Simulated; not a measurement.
# Ni2F6Na2, r2SCAN: a self-consistent calculation at fixed positions

Program: an electronic-structure code (development build), plane waves with its own PAW datasets. The cell is a known structure type with other elements put in, at an estimated volume. It was generated, and needn't be a real material.

## Input

Lengths are in Å, energies in eV and positions fractional. Keys for the starting density, mixing and convergence are left out.

```yaml
crystal:
  lattice:
    - [3.96688025, 0.0, 0.0]
    - [0.0, 3.96688025, 0.0]
    - [0.0, 0.0, 7.9337605]
  atoms:
    - { symbol: Ni, position: [0.0, 0.0, 0.0], spin: 2.0 }
    - { symbol: Ni, position: [0.0, 0.0, 0.5], spin: -2.0 }
    - { symbol: F, position: [0.5, 0.0, 0.0] }
    - { symbol: F, position: [0.5, 0.0, 0.5] }
    - { symbol: F, position: [0.0, 0.5, 0.0] }
    - { symbol: F, position: [0.0, 0.5, 0.5] }
    - { symbol: F, position: [0.0, 0.0, 0.25] }
    - { symbol: F, position: [0.0, 0.0, 0.75] }
    - { symbol: Na, position: [0.5, 0.5, 0.25] }
    - { symbol: Na, position: [0.5, 0.5, 0.75] }
kpoints:
  mp_grid: { grid: [5, 5, 3], shift: [0.0, 0.0, 0.5] }
magnetization:
  spin_polarized: true
scf:
  occupations: { method: fermi_dirac, width: 0.0221 }
hamiltonian:
  pseudopotentials: { kind: paw }
  xc: r2scan
basis:
  ecutwfc: 500
```

## Result

- Free energy: -19533.8616 eV per cell, -1953.3862 eV per atom (its zero depends on the PAW datasets)
- Energy extrapolated to zero smearing: -19533.8616 eV per cell
- Valence electrons: 96
- k-points at the start of the run: 12
- Spin: collinear
- Total spin moment of the cell: about 0.0 μB

Electrons near each atom are the smooth valence density's integral over a sphere (radii in Å: Ni 1.38, F 0.96, Na 1.40). The spheres may overlap, only waves up to 11 Å⁻¹ are summed, and the values aren't ionic charges. The spin moments are the program's own, from other spheres that don't overlap.

| Atom | Electrons | Spin moment, μB |
|---|---|---|
| Ni 1 | 17.70 | 1.72 |
| Ni 2 | 17.70 | -1.72 |
| F 3 | 6.76 | 0.06 |
| F 4 | 6.76 | -0.06 |
| F 5 | 6.76 | 0.06 |
| F 6 | 6.76 | -0.06 |
| F 7 | 6.76 | 0.00 |
| F 8 | 6.76 | 0.00 |
| Na 9 | 8.10 | 0.00 |
| Na 10 | 8.10 | 0.00 |

Long-wave Fourier components of the smooth valence density, as the integral over the cell of the density times exp(-iG·r), in electrons:

| h k l | d, Å | Re | Im |
|---|---|---|---|
| 0 0 2 | 3.967 | 27.5 | 0.00 |
| 0 1 0 | 3.967 | 27.5 | 0.00 |
| 1 0 0 | 3.967 | 27.5 | 0.00 |
| 0 1 2 | 2.805 | 28.2 | 0.00 |
| 0 1 -2 | 2.805 | 28.2 | 0.00 |
| 1 0 2 | 2.805 | 28.2 | 0.00 |
| 1 0 -2 | 2.805 | 28.2 | 0.00 |
| 1 1 0 | 2.805 | 28.2 | 0.00 |
| 1 -1 0 | 2.805 | 28.2 | 0.00 |
| 1 1 2 | 2.290 | -15.9 | 0.00 |
| 1 1 -2 | 2.290 | -15.9 | 0.00 |
| 1 -1 2 | 2.290 | -15.9 | 0.00 |
| 1 -1 -2 | 2.290 | -15.9 | 0.00 |
| 0 0 4 | 1.983 | 55.3 | 0.00 |

This state isn't known to be the ground state.
